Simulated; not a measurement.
# Ba2CaMoCl6, PBE: a self-consistent calculation at fixed positions

Program: an electronic-structure code (development build), plane waves with its own PAW datasets. The cell is disordered. It was generated, and needn't be a real material.

## Input

Lengths are in Å, energies in eV and positions fractional. Keys for the starting density, mixing and convergence are left out.

```yaml
crystal:
  lattice:
    - [6.058216, 1.153333, 1.30674]
    - [0.383855, 7.784248, -0.580361]
    - [0.902536, 1.077319, 6.013914]
  atoms:
    - { symbol: Ba, position: [0.838811, 0.148092, 0.16584] }
    - { symbol: Ba, position: [0.020447, 0.479682, 0.646774] }
    - { symbol: Ca, position: [0.294725, 0.787213, 0.20879] }
    - { symbol: Mo, position: [0.454959, 0.198864, 0.836734] }
    - { symbol: Cl, position: [0.792473, 0.704888, 0.267604] }
    - { symbol: Cl, position: [0.299747, 0.128941, 0.367833] }
    - { symbol: Cl, position: [0.144923, 0.835763, 0.74378] }
    - { symbol: Cl, position: [0.542006, 0.884408, 0.606809] }
    - { symbol: Cl, position: [0.583269, 0.471663, 0.503538] }
    - { symbol: Cl, position: [0.728174, 0.872934, 0.892828] }
kpoints:
  mp_grid: { grid: [3, 3, 3], shift: [0.5, 0.0, 0.5] }
magnetization:
  spin_polarized: false
scf:
  occupations: { method: fermi_dirac }
  lower_state_search: "off"
hamiltonian:
  pseudopotentials: { kind: paw }
  xc: pbe
basis:
  ecutwfc: 420
```

## Result

- Free energy: -25152.7536 eV per cell, -2515.2754 eV per atom (its zero depends on the PAW datasets)
- Energy extrapolated to zero smearing: -25152.5762 eV per cell
- Valence electrons: 86
- k-points at the start of the run: 14
- Spin: not polarised

Electrons near each atom are the smooth valence density's integral over a sphere (radii in Å: Ba 1.40, Ca 1.40, Mo 1.40, Cl 1.28). The spheres may overlap, only waves up to 11 Å⁻¹ are summed, and the values aren't ionic charges.

| Atom | Electrons |
|---|---|
| Ba 1 | 7.35 |
| Ba 2 | 7.34 |
| Ca 3 | 8.29 |
| Mo 4 | 12.19 |
| Cl 5 | 6.28 |
| Cl 6 | 6.19 |
| Cl 7 | 6.28 |
| Cl 8 | 6.30 |
| Cl 9 | 6.22 |
| Cl 10 | 6.32 |

Long-wave Fourier components of the smooth valence density, as its integral over the cell times exp(-iG·r), in electrons:

| h k l | d, Å | Re | Im |
|---|---|---|---|
| 0 1 0 | 7.630 | 11.6 | 3.45 |
| 1 0 0 | 5.742 | -10.9 | -0.21 |
| 0 0 1 | 5.724 | -3.15 | 4.96 |
| 1 0 1 | 5.073 | 3.56 | -2.38 |
| 1 1 0 | 5.069 | -9.10 | 3.10 |
| 1 1 1 | 4.662 | -9.35 | -1.05 |
| 0 1 1 | 4.650 | 15.4 | -2.92 |
| 0 1 -1 | 4.511 | 4.80 | -2.04 |
| 1 -1 0 | 4.222 | -5.67 | -10.1 |
| 1 -1 1 | 3.891 | 4.54 | -0.42 |
| 0 2 0 | 3.815 | -11.8 | 1.59 |
| 1 2 0 | 3.495 | 5.76 | 6.15 |
| 1 0 -1 | 3.474 | -0.35 | 6.67 |
| 1 2 1 | 3.381 | -1.48 | 4.87 |

This state isn't known to be the ground state.
